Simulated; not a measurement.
# B2N3Ce3Ni2, PBE +U: a self-consistent calculation at fixed positions

Program: an electronic-structure code (development build), plane waves with its own PAW datasets. The cell is strained, with displaced atoms. It was generated, and needn't be a real material.

## Input

Lengths are in Å, energies in eV and positions fractional. Keys for the starting density, mixing and convergence are left out.

```yaml
crystal:
  lattice:
    - [0.070207, 3.584323, -0.053497]
    - [3.656753, 0.070207, 0.087966]
    - [1.614407, 1.97874, -9.720738]
  atoms:
    - { symbol: B, position: [0.197288, 0.218401, 0.598706] }
    - { symbol: B, position: [0.791167, 0.796557, 0.395809] }
    - { symbol: "N", position: [0.116212, 0.128992, 0.771598] }
    - { symbol: "N", position: [0.893896, 0.883278, 0.236929] }
    - { symbol: Ce, position: [0.347729, 0.35108, 0.254525] }
    - { symbol: Ce, position: [0.618739, 0.605364, 0.74743] }
    - { symbol: "N", position: [0.506857, 0.469726, 0.007265] }
    - { symbol: Ce, position: [0.988225, 0.031173, 0.00134] }
    - { symbol: Ni, position: [0.253387, 0.763071, 0.501498] }
    - { symbol: Ni, position: [0.707262, 0.247722, 0.508733] }
kpoints:
  mp_grid: { grid: [5, 5, 2], shift: [0.0, 0.0, 0.0] }
magnetization:
  spin_polarized: true
scf:
  occupations: { method: fermi_dirac, width: 0.0557 }
hamiltonian:
  pseudopotentials: { kind: paw }
  xc: pbe
  hubbard:
    projectors: all-electron-atomic
    sites:
      - { species: Ce, l: f, u: 2.89, j: 0.93 }
      - { species: Ni, l: d, u: 2.02, j: 0.86 }
basis:
  ecutwfc: 420
```

## Result

- Free energy: -32876.1631 eV per cell, -3287.6163 eV per atom (its zero depends on the PAW datasets)
- Energy extrapolated to zero smearing: -32876.1227 eV per cell
- Valence electrons: 93
- k-points at the start of the run: 26
- Spin: collinear
- Total spin moment of the cell: about 2.5 μB

Electrons near each atom are the smooth valence density's integral over a sphere (radii in Å: B 1.15, N 1.02, Ce 1.40, Ni 1.38). The spheres may overlap, only waves up to 11 Å⁻¹ are summed, and the values aren't ionic charges. The spin moments are the program's own, from other spheres that don't overlap.

| Atom | Electrons | Spin moment, μB |
|---|---|---|
| B 1 | 3.29 | 0.00 |
| B 2 | 3.31 | 0.00 |
| N 3 | 4.96 | -0.01 |
| N 4 | 5.03 | -0.01 |
| Ce 5 | 9.52 | 0.75 |
| Ce 6 | 9.49 | 0.77 |
| N 7 | 4.84 | -0.03 |
| Ce 8 | 9.60 | 0.54 |
| Ni 9 | 18.37 | 0.03 |
| Ni 10 | 18.41 | 0.03 |

Long-wave Fourier components of the smooth valence density, as its integral over the cell times exp(-iG·r), in electrons:

| h k l | d, Å | Re | Im |
|---|---|---|---|
| 0 0 1 | 9.726 | -23.2 | 0.71 |
| 0 0 2 | 4.863 | 21.2 | -1.91 |
| 0 1 0 | 3.622 | 1.52 | -3.44 |
| 0 1 1 | 3.556 | 0.20 | -3.26 |
| 1 0 1 | 3.542 | 3.59 | -0.05 |
| 1 0 0 | 3.502 | -3.07 | -0.90 |
| 0 1 -1 | 3.252 | 0.27 | -0.54 |
| 0 0 3 | 3.242 | -19.9 | 2.31 |
| 1 0 2 | 3.178 | -1.18 | 1.47 |
| 0 1 2 | 3.115 | 2.06 | -0.12 |
| 1 0 -1 | 3.093 | 7.09 | 1.93 |
| 0 1 -2 | 2.732 | 5.02 | -1.05 |
| 1 0 3 | 2.678 | 4.62 | 2.08 |
| 1 1 1 | 2.609 | -3.35 | -0.53 |

This state isn't known to be the ground state. An open f shell has many self-consistent states, and a run often ends in a higher one.
